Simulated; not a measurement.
# Tl2S8Rb2, PBE: a self-consistent calculation at fixed positions

Program: an electronic-structure code (development build), plane waves with its own PAW datasets. The cell is a slab in vacuum. It was generated, and needn't be a real material.

## Input

Lengths are in Å, energies in eV and positions fractional. Keys for the starting density, mixing and convergence are left out.

```yaml
crystal:
  lattice:
    - [6.443484, 0.0, 0.0]
    - [-0.000154, 6.497882, 0.0]
    - [0.0, 0.0, 16.349823]
  atoms:
    - { symbol: Tl, position: [0.465222, 0.218493, 0.112383] }
    - { symbol: Tl, position: [0.023927, 0.25795, 0.322551] }
    - { symbol: S, position: [0.764727, 0.39851, 0.033735] }
    - { symbol: S, position: [0.205378, 0.018252, 0.270021] }
    - { symbol: S, position: [0.249569, 0.087581, 0.032452] }
    - { symbol: S, position: [0.765081, 0.488373, 0.254797] }
    - { symbol: S, position: [0.744252, 0.109647, 0.405512] }
    - { symbol: S, position: [0.384831, 0.475123, 0.169344] }
    - { symbol: S, position: [0.261103, 0.403452, 0.412328] }
    - { symbol: S, position: [0.647803, 0.013427, 0.193422] }
    - { symbol: Rb, position: [0.005756, 0.736568, 0.102144] }
    - { symbol: Rb, position: [0.489545, 0.744078, 0.345442] }
kpoints:
  mp_grid: { grid: [3, 3, 1], shift: [0.0, 0.5, 0.0] }
magnetization:
  spin_polarized: false
scf:
  occupations: { method: cold, width: 0.0242 }
  lower_state_search: "off"
hamiltonian:
  pseudopotentials: { kind: paw }
  xc: pbe
basis:
  ecutwfc: 420
```

## Result

- Free energy: -36627.3341 eV per cell, -3052.2778 eV per atom (its zero depends on the PAW datasets)
- Energy extrapolated to zero smearing: -36627.3345 eV per cell
- Valence electrons: 92
- k-points at the start of the run: 5
- Spin: not polarised

Electrons near each atom are the smooth valence density's integral over a sphere (radii in Å: Tl 1.40, S 1.32, Rb 1.40). The spheres may overlap, only waves up to 11 Å⁻¹ are summed, and the values aren't ionic charges.

| Atom | Electrons |
|---|---|
| Tl 1 | 12.33 |
| Tl 2 | 11.76 |
| S 3 | 5.00 |
| S 4 | 5.41 |
| S 5 | 5.43 |
| S 6 | 5.07 |
| S 7 | 5.02 |
| S 8 | 5.64 |
| S 9 | 5.16 |
| S 10 | 5.23 |
| Rb 11 | 7.50 |
| Rb 12 | 7.56 |

Long-wave Fourier components of the smooth valence density, as its integral over the cell times exp(-iG·r), in electrons:

| h k l | d, Å | Re | Im |
|---|---|---|---|
| 0 0 1 | 16.350 | 11.7 | -62.8 |
| 0 0 2 | 8.175 | -9.18 | -3.44 |
| 0 1 0 | 6.498 | 0.78 | -21.3 |
| 1 0 0 | 6.444 | -4.80 | -3.91 |
| 0 1 1 | 6.038 | -11.7 | -3.13 |
| 0 1 -1 | 6.038 | 13.6 | -1.78 |
| 1 0 1 | 5.995 | -7.31 | 2.52 |
| 1 0 -1 | 5.995 | -2.84 | -3.83 |
| 0 0 3 | 5.450 | 11.4 | -17.8 |
| 0 1 2 | 5.087 | 0.09 | -1.94 |
| 0 1 -2 | 5.087 | -1.20 | -0.97 |
| 1 0 2 | 5.061 | -1.20 | 8.14 |
| 1 0 -2 | 5.061 | -0.76 | -10.5 |
| 1 -1 0 | 4.575 | 1.23 | -2.99 |

This state isn't known to be the ground state.
